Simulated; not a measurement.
# Au2Rh2Ca, r2SCAN: a self-consistent calculation at fixed positions

Program: an electronic-structure code (development build), plane waves with its own PAW datasets. The cell is a known structure type with other elements put in, at an estimated volume. It was generated, and needn't be a real material.

## Input

Lengths are in Å, energies in eV and positions fractional. Keys for the starting density, mixing and convergence are left out.

```yaml
crystal:
  lattice:
    - [2.02527999, 3.5078861, 0.0]
    - [-2.02527999, 3.5078861, 0.0]
    - [0.0, 0.0, 6.85726145]
  atoms:
    - { symbol: Au, position: [0.3333, 0.3334, 0.6318] }
    - { symbol: Au, position: [0.6667, 0.6666, 0.3682] }
    - { symbol: Rh, position: [0.3333, 0.3334, 0.2606] }
    - { symbol: Rh, position: [0.6667, 0.6666, 0.7394] }
    - { symbol: Ca, position: [0.0, 0.0, 0.0] }
kpoints:
  mp_grid: { grid: [5, 5, 3], shift: [0.0, 0.0, 0.0] }
magnetization:
  spin_polarized: false
scf:
  occupations: { method: gaussian, width: 0.1782 }
  lower_state_search: "off"
hamiltonian:
  pseudopotentials: { kind: paw }
  xc: r2scan
basis:
  ecutwfc: 500
```

## Result

- Free energy: -40976.6404 eV per cell, -8195.3281 eV per atom (its zero depends on the PAW datasets)
- Energy extrapolated to zero smearing: -40976.5844 eV per cell
- Valence electrons: 82
- k-points at the start of the run: 24
- Spin: not polarised

Electrons near each atom are the smooth valence density's integral over a sphere (radii in Å: Au 1.40, Rh 1.40, Ca 1.40). The spheres may overlap, only waves up to 11 Å⁻¹ are summed, and the values aren't ionic charges.

| Atom | Electrons |
|---|---|
| Au 1 | 18.18 |
| Au 2 | 18.18 |
| Rh 3 | 16.56 |
| Rh 4 | 16.56 |
| Ca 5 | 8.51 |

Long-wave Fourier components of the smooth valence density, as its integral over the cell times exp(-iG·r), in electrons:

| h k l | d, Å | Re | Im |
|---|---|---|---|
| 0 0 1 | 6.857 | -16.7 | 0.00 |
| 0 1 0 | 3.508 | -19.0 | 0.00 |
| 1 0 0 | 3.508 | -19.0 | 0.00 |
| 1 1 0 | 3.508 | -19.0 | 0.00 |
| 0 0 2 | 3.429 | -19.6 | 0.00 |
| 0 1 1 | 3.123 | 10.9 | 0.00 |
| 0 1 -1 | 3.123 | 18.4 | 0.00 |
| 1 0 1 | 3.123 | 10.9 | 0.00 |
| 1 0 -1 | 3.123 | 18.3 | 0.00 |
| 1 1 1 | 3.123 | 18.3 | 0.00 |
| 1 1 -1 | 3.123 | 10.9 | 0.00 |
| 0 1 2 | 2.452 | -0.05 | 0.00 |
| 0 1 -2 | 2.452 | 28.5 | 0.00 |
| 1 0 2 | 2.452 | -0.07 | 0.00 |

This state isn't known to be the ground state.
